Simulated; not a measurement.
# Ni2P4, PBE: a self-consistent calculation at fixed positions

Program: an electronic-structure code (development build), plane waves with its own PAW datasets. The cell is a known structure type with other elements put in, at an estimated volume. It was generated, and needn't be a real material.

## Input

Lengths are in Å, energies in eV and positions fractional. Keys for the starting density, mixing and convergence are left out.

```yaml
crystal:
  lattice:
    - [5.023227, 0.0, 0.0]
    - [0.0, 5.811984, 0.0]
    - [0.0, 0.0, 2.873693]
  atoms:
    - { symbol: Ni, position: [0.0, 0.0, 0.0] }
    - { symbol: Ni, position: [0.5, 0.5, 0.5] }
    - { symbol: P, position: [0.1634, 0.3723, 0.0] }
    - { symbol: P, position: [0.8366, 0.6277, 0.0] }
    - { symbol: P, position: [0.6634, 0.1277, 0.5] }
    - { symbol: P, position: [0.3366, 0.8723, 0.5] }
kpoints:
  mp_grid: { grid: [4, 3, 6], shift: [0.0, 0.0, 0.0] }
magnetization:
  spin_polarized: false
scf:
  occupations: { method: fermi_dirac, width: 0.0244 }
  lower_state_search: "off"
hamiltonian:
  pseudopotentials: { kind: paw }
  xc: pbe
basis:
  ecutwfc: 420
```

## Result

- Free energy: -14703.7340 eV per cell, -2450.6223 eV per atom (its zero depends on the PAW datasets)
- Energy extrapolated to zero smearing: -14703.7304 eV per cell
- Valence electrons: 56
- k-points at the start of the run: 24
- Spin: not polarised

Electrons near each atom are the smooth valence density's integral over a sphere (radii in Å: Ni 1.38, P 1.39). The spheres may overlap, only waves up to 11 Å⁻¹ are summed, and the values aren't ionic charges.

| Atom | Electrons |
|---|---|
| Ni 1 | 18.12 |
| Ni 2 | 18.12 |
| P 3 | 4.68 |
| P 4 | 4.68 |
| P 5 | 4.68 |
| P 6 | 4.68 |

Long-wave Fourier components of the smooth valence density, as the integral over the cell of the density times exp(-iG·r), in electrons:

| h k l | d, Å | Re | Im |
|---|---|---|---|
| 1 1 0 | 3.800 | 26.2 | 0.00 |
| 1 -1 0 | 3.800 | 26.2 | 0.00 |
| 0 2 0 | 2.906 | 26.5 | 0.00 |
| 0 1 1 | 2.576 | 21.8 | 0.00 |
| 0 1 -1 | 2.576 | 21.8 | 0.00 |
| 1 2 0 | 2.515 | 3.60 | 0.00 |
| 1 -2 0 | 2.515 | -3.60 | 0.00 |
| 2 0 0 | 2.512 | 22.7 | 0.00 |
| 1 0 1 | 2.494 | 26.7 | 0.00 |
| 1 0 -1 | 2.494 | 26.7 | 0.00 |
| 2 1 0 | 2.305 | -1.98 | 0.00 |
| 2 -1 0 | 2.305 | 1.98 | 0.00 |
| 1 1 1 | 2.292 | -1.81 | 0.00 |
| 1 1 -1 | 2.292 | -1.81 | 0.00 |

This state isn't known to be the ground state. Spin polarisation was switched off, and a magnetic state may lie much lower.
